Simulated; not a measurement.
# C4, PBE: a self-consistent calculation at fixed positions

Program: an electronic-structure code (development build), plane waves with its own PAW datasets. The cell is strained, with displaced atoms. It was generated, and needn't be a real material.

## Input

Lengths are in Å, energies in eV and positions fractional. Keys for the starting density, mixing and convergence are left out.

```yaml
crystal:
  lattice:
    - [2.488577, 0.022707, 0.017499]
    - [-1.224624, 2.089, 2.9e-05]
    - [0.047708, 0.027634, 6.699681]
  atoms:
    - { symbol: C, position: [0.998844, 0.97987, 0.00352] }
    - { symbol: C, position: [0.94522, 0.9788, 0.488795] }
    - { symbol: C, position: [0.333937, 0.657204, 0.999284] }
    - { symbol: C, position: [0.688587, 0.35113, 0.504367] }
kpoints:
  mp_grid: { grid: [8, 8, 3], shift: [0.5, 0.0, 0.0] }
magnetization:
  spin_polarized: false
scf:
  occupations: { method: fermi_dirac }
  lower_state_search: "off"
hamiltonian:
  pseudopotentials: { kind: paw }
  xc: pbe
basis:
  ecutwfc: 420
```

## Result

- Free energy: -1002.8668 eV per cell, -250.7167 eV per atom (its zero depends on the PAW datasets)
- Energy extrapolated to zero smearing: -1002.8658 eV per cell
- Valence electrons: 16
- k-points at the start of the run: 96
- Spin: not polarised

Electrons near each atom are the smooth valence density's integral over a sphere (radii in Å: C 1.06). The spheres may overlap, only waves up to 11 Å⁻¹ are summed, and the values aren't ionic charges.

| Atom | Electrons |
|---|---|
| C 1 | 4.81 |
| C 2 | 4.86 |
| C 3 | 4.81 |
| C 4 | 4.87 |

Long-wave Fourier components of the smooth valence density, as its integral over the cell times exp(-iG·r), in electrons:

| h k l | d, Å | Re | Im |
|---|---|---|---|
| 0 0 1 | 6.699 | 0.00 | -0.21 |
| 0 0 2 | 3.349 | 10.2 | 0.13 |
| 0 0 3 | 2.233 | 0.02 | -0.28 |
| 1 0 0 | 2.158 | 1.60 | 0.62 |
| 1 -1 0 | 2.124 | 1.45 | 0.19 |
| 0 1 0 | 2.100 | 1.17 | 0.42 |
| 1 0 1 | 2.064 | -0.09 | -3.07 |
| 1 0 -1 | 2.044 | -0.10 | -2.77 |
| 1 -1 1 | 2.029 | 0.16 | 1.75 |
| 1 -1 -1 | 2.020 | 0.09 | 1.99 |
| 0 1 1 | 2.009 | 0.10 | 1.97 |
| 0 1 -1 | 1.999 | 0.03 | 2.20 |
| 1 0 2 | 1.828 | 1.12 | 0.53 |
| 1 0 -2 | 1.801 | 1.08 | 0.33 |

This state isn't known to be the ground state.
